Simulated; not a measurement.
# O2Se2La2Cu2, r2SCAN +U: a self-consistent calculation at fixed positions

Program: an electronic-structure code (development build), plane waves with its own PAW datasets. The cell is a known structure type with other elements put in, then strained and with its atoms displaced. It was generated, and needn't be a real material.

## Input

Lengths are in Å, energies in eV and positions fractional. Keys for the starting density, mixing and convergence are left out.

```yaml
crystal:
  lattice:
    - [3.992971, -0.001023, 0.000647]
    - [-0.001023, 3.988007, 0.001004]
    - [0.001379, 0.00214, 8.504571]
  atoms:
    - { symbol: O, position: [0.252181, 0.736148, 0.001915] }
    - { symbol: O, position: [0.761581, 0.264764, 0.989729] }
    - { symbol: Se, position: [0.231639, 0.224556, 0.655006] }
    - { symbol: Se, position: [0.755247, 0.734798, 0.334242] }
    - { symbol: La, position: [0.241061, 0.22033, 0.154412] }
    - { symbol: La, position: [0.751522, 0.723831, 0.857018] }
    - { symbol: Cu, position: [0.253348, 0.71623, 0.498431] }
    - { symbol: Cu, position: [0.747154, 0.252309, 0.507422] }
kpoints:
  mp_grid: { grid: [5, 5, 2], shift: [0.5, 0.0, 0.0] }
magnetization:
  spin_polarized: true
scf:
  occupations: { method: fermi_dirac, width: 0.0191 }
hamiltonian:
  pseudopotentials: { kind: paw }
  xc: r2scan
  hubbard:
    projectors: all-electron-ortho-atomic
    sites: [{ species: Cu, l: d, u_eff: 4.69 }]
    double_counting: amf
basis:
  ecutwfc: 500
```

## Result

- Free energy: -37897.3023 eV per cell, -4737.1628 eV per atom (its zero depends on the PAW datasets)
- Energy extrapolated to zero smearing: -37897.3023 eV per cell
- Valence electrons: 104
- k-points at the start of the run: 26
- Spin: collinear, with every site's spin moment under 0.01 μB

Electrons near each atom are the smooth valence density's integral over a sphere (radii in Å: O 0.95, Se 1.40, La 1.40, Cu 1.40). The spheres may overlap, only waves up to 11 Å⁻¹ are summed, and the values aren't ionic charges.

| Atom | Electrons |
|---|---|
| O 1 | 5.77 |
| O 2 | 5.78 |
| Se 3 | 15.37 |
| Se 4 | 15.35 |
| La 5 | 8.29 |
| La 6 | 8.40 |
| Cu 7 | 18.78 |
| Cu 8 | 18.80 |

Long-wave Fourier components of the smooth valence density, as its integral over the cell times exp(-iG·r), in electrons:

| h k l | d, Å | Re | Im |
|---|---|---|---|
| 0 0 1 | 8.505 | -29.8 | 0.05 |
| 0 0 2 | 4.252 | 28.6 | -1.12 |
| 1 0 0 | 3.993 | 1.96 | 0.10 |
| 0 1 0 | 3.988 | -3.66 | -0.20 |
| 1 0 1 | 3.615 | 10.9 | 1.59 |
| 1 0 -1 | 3.614 | -10.6 | 0.34 |
| 0 1 1 | 3.611 | 15.5 | 2.43 |
| 0 1 -1 | 3.610 | -11.2 | 0.19 |
| 1 0 2 | 2.911 | -26.6 | -1.87 |
| 1 0 -2 | 2.910 | 24.5 | 0.00 |
| 0 1 2 | 2.910 | -31.5 | -4.87 |
| 0 1 -2 | 2.908 | 22.9 | 2.75 |
| 0 0 3 | 2.835 | -5.65 | 5.14 |
| 1 -1 0 | 2.822 | -8.76 | 0.28 |

This state isn't known to be the ground state.
